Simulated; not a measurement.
# La6In2, LDA: a self-consistent calculation at fixed positions

Program: an electronic-structure code (development build), plane waves with its own PAW datasets. The cell is strained, with displaced atoms. It was generated, and needn't be a real material.

## Input

Lengths are in Å, energies in eV and positions fractional. Keys for the starting density, mixing and convergence are left out.

```yaml
crystal:
  lattice:
    - [5.062531, -0.006285, -5.029232]
    - [-0.009913, 5.122176, -0.003629]
    - [5.107555, -0.013542, 5.074256]
  atoms:
    - { symbol: La, position: [0.250984, 0.485903, 0.754005] }
    - { symbol: La, position: [0.756083, 0.493904, 0.256018] }
    - { symbol: La, position: [0.98197, 0.005227, 0.497143] }
    - { symbol: La, position: [0.476071, 0.995638, 0.99605] }
    - { symbol: La, position: [0.244173, 0.500477, 0.243081] }
    - { symbol: La, position: [0.750137, 0.49594, 0.757022] }
    - { symbol: In, position: [0.991658, 0.996353, 0.014286] }
    - { symbol: In, position: [0.48751, 0.989613, 0.490108] }
kpoints:
  mp_grid: { grid: [3, 4, 3], shift: [0.0, 0.0, 0.0] }
magnetization:
  spin_polarized: false
scf:
  occupations: { method: tetrahedron }
  lower_state_search: "off"
hamiltonian:
  pseudopotentials: { kind: paw }
  xc: lda
basis:
  ecutwfc: 420
```

## Result

- Free energy: -47373.4259 eV per cell, -5921.6782 eV per atom (its zero depends on the PAW datasets)
- Valence electrons: 92
- k-points at the start of the run: 19
- Spin: not polarised

Electrons near each atom are the smooth valence density's integral over a sphere (radii in Å: La 1.40, In 1.40). The spheres may overlap, only waves up to 11 Å⁻¹ are summed, and the values aren't ionic charges.

| Atom | Electrons |
|---|---|
| La 1 | 8.28 |
| La 2 | 8.28 |
| La 3 | 8.29 |
| La 4 | 8.29 |
| La 5 | 8.29 |
| La 6 | 8.27 |
| In 7 | 11.51 |
| In 8 | 11.49 |

Long-wave Fourier components of the smooth valence density, as its integral over the cell times exp(-iG·r), in electrons:

| h k l | d, Å | Re | Im |
|---|---|---|---|
| 0 0 1 | 7.199 | 0.66 | -1.72 |
| 1 0 0 | 7.136 | 0.70 | -0.64 |
| 0 1 0 | 5.122 | 6.29 | -0.23 |
| 1 0 1 | 5.085 | 6.34 | -2.27 |
| 1 0 -1 | 5.052 | 6.26 | 0.17 |
| 0 1 -1 | 4.181 | -1.03 | 1.36 |
| 0 1 1 | 4.166 | 0.07 | -1.43 |
| 1 -1 0 | 4.165 | -0.33 | 0.30 |
| 1 1 0 | 4.158 | -0.42 | -1.28 |
| 1 -1 1 | 3.616 | 7.31 | -0.19 |
| 1 1 1 | 3.602 | 7.12 | 0.33 |
| 0 0 2 | 3.600 | 7.02 | 0.63 |
| 1 1 -1 | 3.599 | 7.08 | 1.50 |
| 1 -1 -1 | 3.594 | 7.16 | -1.19 |

This state isn't known to be the ground state.
